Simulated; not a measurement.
# CoCr, PBEsol with spin-orbit coupling: a self-consistent calculation at fixed positions

Program: an electronic-structure code (development build), plane waves with its own PAW datasets. The cell is a known structure type with other elements put in, at an estimated volume. It was generated, and needn't be a real material.

## Input

Lengths are in Å, energies in eV and positions fractional. Keys for the starting density, mixing and convergence are left out.

```yaml
crystal:
  lattice:
    - [2.92614591, 0.0, 0.0]
    - [0.0, 2.92614591, 0.0]
    - [0.0, 0.0, 2.92614591]
  atoms:
    - { symbol: Co, position: [0.0, 0.0, 0.0], spin: 2.76, spin_axis: [-0.31889, 0.57894, -0.75043] }
    - { symbol: Cr, position: [0.5, 0.5, 0.5], spin: 2.76, spin_axis: [0.15693, -0.74858, -0.6442] }
kpoints:
  mp_grid: { grid: [6, 6, 6], shift: [0.0, 0.0, 0.0] }
magnetization:
  noncollinear: true
  spin_orbit: true
scf:
  occupations: { method: fermi_dirac, width: 0.0775 }
hamiltonian:
  pseudopotentials: { kind: paw_fr }
  xc: pbesol
basis:
  ecutwfc: 420
```

## Result

The moments were held by a constraint that the input above leaves out: spin_locking {"lock_directions": true}.

- Free energy: -8441.8063 eV per cell, -4220.9031 eV per atom (its zero depends on the PAW datasets)
- Energy extrapolated to zero smearing: -8441.7874 eV per cell
- Valence electrons: 31
- k-points at the start of the run: 112
- Spin: spinor wavefunctions
- Total spin moment of the cell: about (-0.1, -0.8, -2.3) μB

Electrons near each atom are the smooth valence density's integral over a sphere (radii in Å: Co 1.39, Cr 1.40). The spheres may overlap, only waves up to 11 Å⁻¹ are summed, and the values aren't ionic charges. The spin moments are the program's own, under a smooth weight round each atom that overlaps its neighbours', so an atom can show some of a neighbour's spin and they needn't add up to the total.

| Atom | Electrons | Spin moment (x, y, z), μB |
|---|---|---|
| Co 1 | 16.90 | -0.41, 0.70, -1.03 |
| Cr 2 | 13.65 | 0.28, -1.34, -1.17 |

Long-wave Fourier components of the smooth valence density, as the integral over the cell of the density times exp(-iG·r), in electrons:

| h k l | d, Å | Re | Im |
|---|---|---|---|
| 0 0 1 | 2.926 | 3.21 | 0.00 |
| 0 1 0 | 2.926 | 3.21 | 0.00 |
| 1 0 0 | 2.926 | 3.21 | 0.00 |
| 0 1 1 | 2.069 | 16.6 | 0.00 |
| 0 1 -1 | 2.069 | 16.6 | 0.00 |
| 1 0 1 | 2.069 | 16.6 | 0.00 |
| 1 0 -1 | 2.069 | 16.6 | 0.00 |
| 1 1 0 | 2.069 | 16.6 | 0.00 |
| 1 -1 0 | 2.069 | 16.6 | 0.00 |
| 1 1 1 | 1.689 | 2.73 | 0.00 |
| 1 1 -1 | 1.689 | 2.73 | 0.00 |
| 1 -1 1 | 1.689 | 2.73 | 0.00 |
| 1 -1 -1 | 1.689 | 2.73 | 0.00 |
| 0 0 2 | 1.463 | 11.1 | 0.00 |
